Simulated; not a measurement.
# Cd4As3Ru, PBE +U: a self-consistent calculation at fixed positions

Program: an electronic-structure code (development build), plane waves with its own PAW datasets. The cell is a known structure type with other elements put in, at an estimated volume. It was generated, and needn't be a real material.

## Input

Lengths are in Å, energies in eV and positions fractional. Keys for the starting density, mixing and convergence are left out.

```yaml
crystal:
  lattice:
    - [2.148907, 3.72201, 0.0]
    - [-2.148907, 3.72201, 0.0]
    - [0.0, -2.48134, 11.505308]
  atoms:
    - { symbol: Cd, position: [0.08918, 0.08918, 0.26754] }
    - { symbol: Cd, position: [0.91082, 0.91082, 0.73246] }
    - { symbol: Cd, position: [0.30141, 0.30141, 0.90423] }
    - { symbol: Cd, position: [0.69859, 0.69859, 0.09577] }
    - { symbol: As, position: [0.22775, 0.22775, 0.68325] }
    - { symbol: As, position: [0.77225, 0.77225, 0.31675] }
    - { symbol: As, position: [0.0, 0.0, 0.0] }
    - { symbol: Ru, position: [0.5, 0.5, 0.5] }
kpoints:
  mp_grid: { grid: [5, 5, 2], shift: [0.5, 0.5, 0.5] }
magnetization:
  spin_polarized: false
scf:
  occupations: { method: fermi_dirac, width: 0.1285 }
  lower_state_search: "off"
hamiltonian:
  pseudopotentials: { kind: paw }
  xc: pbe
  hubbard:
    projectors: all-electron-ortho-atomic
    sites: [{ species: Ru, l: d, u_eff: 0.66 }]
basis:
  ecutwfc: 420
```

## Result

- Free energy: -53459.5893 eV per cell, -6682.4487 eV per atom (its zero depends on the PAW datasets)
- Energy extrapolated to zero smearing: -53459.3771 eV per cell
- Valence electrons: 141
- k-points at the start of the run: 15
- Spin: not polarised

Electrons near each atom are the smooth valence density's integral over a sphere (radii in Å: Cd 1.40, As 1.40, Ru 1.40). The spheres may overlap, only waves up to 11 Å⁻¹ are summed, and the values aren't ionic charges.

| Atom | Electrons |
|---|---|
| Cd 1 | 18.89 |
| Cd 2 | 18.89 |
| Cd 3 | 18.86 |
| Cd 4 | 18.86 |
| As 5 | 14.17 |
| As 6 | 14.17 |
| As 7 | 14.18 |
| Ru 8 | 14.50 |

Eigenvalues of the Hubbard occupation matrices (for one spin):

- Ru 8 4d: 0.51 0.51 0.90 0.90 0.91

Long-wave Fourier components of the smooth valence density, as its integral over the cell times exp(-iG·r), in electrons:

| h k l | d, Å | Re | Im |
|---|---|---|---|
| 0 0 1 | 11.505 | 14.9 | 0.00 |
| 0 0 2 | 5.753 | -12.5 | 0.00 |
| 0 0 3 | 3.835 | 24.8 | 0.00 |
| 1 1 -1 | 3.701 | 19.3 | 0.00 |
| 0 1 0 | 3.701 | 19.3 | 0.00 |
| 1 0 0 | 3.701 | 19.3 | 0.00 |
| 1 1 0 | 3.638 | -10.1 | 0.00 |
| 0 1 -1 | 3.638 | -10.1 | 0.00 |
| 1 0 -1 | 3.638 | -10.1 | 0.00 |
| 1 1 -2 | 3.418 | 30.1 | 0.00 |
| 0 1 1 | 3.418 | 30.1 | 0.00 |
| 1 0 1 | 3.418 | 30.1 | 0.00 |
| 1 1 1 | 3.276 | -41.2 | 0.00 |
| 0 1 -2 | 3.276 | -41.2 | 0.00 |

This state isn't known to be the ground state.
